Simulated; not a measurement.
# IrCl4, a composed functional: a self-consistent calculation at fixed positions

Program: an electronic-structure code (development build), plane waves with its own PAW datasets. The system is an isolated atom, molecule or cluster in a periodic box.

## Input

Lengths are in Å, energies in eV and positions fractional. Keys for the starting density, mixing and convergence are left out.

```yaml
crystal:
  lattice:
    - [12.256818, 0.0, 0.0]
    - [0.0, 12.256818, 0.0]
    - [0.0, 0.0, 12.256818]
  atoms:
    - { symbol: Ir, position: [0.5, 0.5, 0.5], spin: 1 }
    - { symbol: Cl, position: [0.616324631, 0.616324631, 0.616324631] }
    - { symbol: Cl, position: [0.616324631, 0.383675369, 0.383675369] }
    - { symbol: Cl, position: [0.383675369, 0.616324631, 0.383675369] }
    - { symbol: Cl, position: [0.383675369, 0.383675369, 0.616324631] }
kpoints:
  mp_grid: { grid: [1, 1, 1], shift: [0.0, 0.0, 0.0] }
magnetization:
  spin_polarized: true
scf:
  occupations: { method: fermi_dirac }
hamiltonian:
  pseudopotentials: { kind: paw }
  xc: { exchange: b88, correlation: pbe }
basis:
  ecutwfc: 420
```

## Result

- Free energy: -16307.0980 eV per cell, -3261.4196 eV per atom (its zero depends on the PAW datasets)
- Energy extrapolated to zero smearing: -16306.9649 eV per cell
- Valence electrons: 45
- k-points at the start of the run: 1
- Spin: collinear
- Total spin moment of the cell: about 1.2 μB

Electrons near each atom are the smooth valence density's integral over a sphere (radii in Å: Ir 1.40, Cl 1.28). The spheres may overlap, only waves up to 11 Å⁻¹ are summed, and the values aren't ionic charges. The spin moments are the program's own, from other spheres that don't overlap.

| Atom | Electrons | Spin moment, μB |
|---|---|---|
| Ir 1 | 15.36 | 0.72 |
| Cl 2 | 6.04 | 0.07 |
| Cl 3 | 6.04 | 0.07 |
| Cl 4 | 6.04 | 0.07 |
| Cl 5 | 6.04 | 0.07 |

Long-wave Fourier components of the smooth valence density, as its integral over the cell times exp(-iG·r), in electrons:

| h k l | d, Å | Re | Im |
|---|---|---|---|
| 0 0 1 | 12.257 | -36.3 | 0.00 |
| 0 1 0 | 12.257 | -36.3 | 0.00 |
| 1 0 0 | 12.257 | -36.3 | 0.00 |
| 0 1 1 | 8.667 | 29.9 | 0.00 |
| 0 1 -1 | 8.667 | 29.9 | 0.00 |
| 1 0 1 | 8.667 | 29.9 | 0.00 |
| 1 0 -1 | 8.667 | 29.9 | 0.00 |
| 1 1 0 | 8.667 | 29.9 | 0.00 |
| 1 -1 0 | 8.667 | 29.9 | 0.00 |
| 1 1 1 | 7.077 | -25.2 | -7.27 |
| 1 1 -1 | 7.077 | -25.2 | 7.27 |
| 1 -1 1 | 7.077 | -25.2 | 7.27 |
| 1 -1 -1 | 7.077 | -25.2 | -7.27 |
| 0 0 2 | 6.128 | 17.2 | 0.00 |

This state isn't known to be the ground state.
